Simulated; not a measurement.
# Zr3In, a composed functional: a self-consistent calculation at fixed positions

Program: an electronic-structure code (development build), plane waves with its own PAW datasets. The cell is strained, with displaced atoms. It was generated, and needn't be a real material.

## Input

Lengths are in Å, energies in eV and positions fractional. Keys for the starting density, mixing and convergence are left out.

```yaml
crystal:
  lattice:
    - [4.366632, -0.00188, -0.051852]
    - [-0.00188, 4.258841, -0.077225]
    - [-0.051852, -0.077225, 4.472511]
  atoms:
    - { symbol: Zr, position: [0.97329, 0.538409, 0.507938] }
    - { symbol: Zr, position: [0.472838, 0.984353, 0.475742] }
    - { symbol: Zr, position: [0.471268, 0.501477, 0.980184] }
    - { symbol: In, position: [0.011943, 0.99715, 0.008661] }
kpoints:
  mp_grid: { grid: [4, 4, 4], shift: [0.5, 0.0, 0.0] }
magnetization:
  spin_polarized: false
scf:
  occupations: { method: cold, width: 0.0165 }
  lower_state_search: "off"
hamiltonian:
  pseudopotentials: { kind: paw }
  xc: { exchange: r2scan, correlation: pbesol }
basis:
  ecutwfc: 500
```

## Result

- Free energy: -18226.9593 eV per cell, -4556.7398 eV per atom (its zero depends on the PAW datasets)
- Energy extrapolated to zero smearing: -18226.9592 eV per cell
- Valence electrons: 49
- k-points at the start of the run: 32
- Spin: not polarised

Electrons near each atom are the smooth valence density's integral over a sphere (radii in Å: Zr 1.40, In 1.40). The spheres may overlap, only waves up to 11 Å⁻¹ are summed, and the values aren't ionic charges.

| Atom | Electrons |
|---|---|
| Zr 1 | 10.18 |
| Zr 2 | 10.21 |
| Zr 3 | 10.17 |
| In 4 | 11.81 |

Long-wave Fourier components of the smooth valence density, as its integral over the cell times exp(-iG·r), in electrons:

| h k l | d, Å | Re | Im |
|---|---|---|---|
| 0 0 1 | 4.469 | 1.46 | -0.36 |
| 1 0 0 | 4.366 | 1.54 | -2.31 |
| 0 1 0 | 4.257 | 1.68 | 3.07 |
| 1 0 -1 | 3.160 | 1.91 | -1.75 |
| 0 1 -1 | 3.139 | 1.68 | 0.55 |
| 1 0 1 | 3.087 | 1.68 | -1.60 |
| 1 -1 0 | 3.050 | 2.12 | -2.38 |
| 1 1 0 | 3.046 | 1.88 | -0.58 |
| 0 1 1 | 3.029 | 1.70 | -4.17 |
| 1 1 -1 | 2.567 | 20.8 | 0.65 |
| 1 -1 1 | 2.530 | 19.7 | 3.21 |
| 1 -1 -1 | 2.509 | 19.7 | 1.74 |
| 1 1 1 | 2.469 | 19.1 | 1.93 |
| 0 0 2 | 2.235 | 16.8 | 1.12 |

This state isn't known to be the ground state.
